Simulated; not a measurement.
# Fe6Ga6Sc, PBEsol: a self-consistent calculation at fixed positions

Program: an electronic-structure code (development build), plane waves with its own PAW datasets. The cell matches entry 1524060 of the Crystallography Open Database, at 1.020 times its volume per atom.

## Input

Lengths are in Å, energies in eV and positions fractional. Keys for the starting density, mixing and convergence are left out.

```yaml
crystal:
  lattice:
    - [0.0, 0.0, 5.042071]
    - [4.243332, -4.334933, 2.521036]
    - [4.243332, 4.334933, -2.521036]
  atoms:
    - { symbol: Fe, position: [0.5, 0.757, 0.757] }
    - { symbol: Fe, position: [0.5, 0.243, 0.243] }
    - { symbol: Ga, position: [0.335, 0.165, 0.835] }
    - { symbol: Ga, position: [0.665, 0.835, 0.165] }
    - { symbol: Ga, position: [0.0, 0.336, 0.336] }
    - { symbol: Ga, position: [0.0, 0.664, 0.664] }
    - { symbol: Sc, position: [0.0, 0.0, 0.0] }
    - { symbol: Ga, position: [0.345, 0.655, 0.345] }
    - { symbol: Ga, position: [0.655, 0.345, 0.655] }
    - { symbol: Fe, position: [0.5, 0.0, 0.5] }
    - { symbol: Fe, position: [0.0, 0.0, 0.5] }
    - { symbol: Fe, position: [0.5, 0.5, 0.0] }
    - { symbol: Fe, position: [0.0, 0.5, 0.0] }
kpoints:
  mp_grid: { grid: [4, 3, 3], shift: [0.5, 0.0, 0.0] }
magnetization:
  spin_polarized: false
scf:
  occupations: { method: fermi_dirac }
  lower_state_search: "off"
hamiltonian:
  pseudopotentials: { kind: paw }
  xc: pbesol
basis:
  ecutwfc: 420
```

## Result

- Free energy: -51265.8128 eV per cell, -3943.5241 eV per atom (its zero depends on the PAW datasets)
- Energy extrapolated to zero smearing: -51265.3917 eV per cell
- Valence electrons: 185
- k-points at the start of the run: 12
- Spin: not polarised

Electrons near each atom are the smooth valence density's integral over a sphere (radii in Å: Fe 1.40, Ga 1.40, Sc 1.40). The spheres may overlap, only waves up to 11 Å⁻¹ are summed, and the values aren't ionic charges.

| Atom | Electrons |
|---|---|
| Fe 1 | 15.98 |
| Fe 2 | 15.98 |
| Ga 3 | 12.31 |
| Ga 4 | 12.31 |
| Ga 5 | 12.16 |
| Ga 6 | 12.16 |
| Sc 7 | 9.45 |
| Ga 8 | 12.25 |
| Ga 9 | 12.25 |
| Fe 10 | 15.94 |
| Fe 11 | 15.94 |
| Fe 12 | 15.94 |
| Fe 13 | 15.94 |

Long-wave Fourier components of the smooth valence density, as its integral over the cell times exp(-iG·r), in electrons:

| h k l | d, Å | Re | Im |
|---|---|---|---|
| 0 0 1 | 6.065 | -2.64 | 0.00 |
| 0 1 0 | 6.065 | -2.64 | 0.00 |
| 1 1 -1 | 4.359 | -20.4 | 0.00 |
| 1 0 0 | 4.359 | -20.4 | 0.00 |
| 0 1 -1 | 4.335 | -15.7 | 0.00 |
| 1 0 -1 | 4.335 | -4.09 | 0.00 |
| 1 1 0 | 4.335 | -4.09 | 0.00 |
| 0 1 1 | 4.243 | -39.9 | 0.00 |
| 1 0 1 | 3.065 | -1.99 | 0.00 |
| 1 -1 0 | 3.065 | -1.99 | 0.00 |
| 1 1 -2 | 3.065 | -1.99 | 0.00 |
| 1 2 -1 | 3.065 | -1.99 | 0.00 |
| 1 1 1 | 3.040 | 1.12 | 0.00 |
| 1 -1 -1 | 3.040 | 1.12 | 0.00 |

This state isn't known to be the ground state.
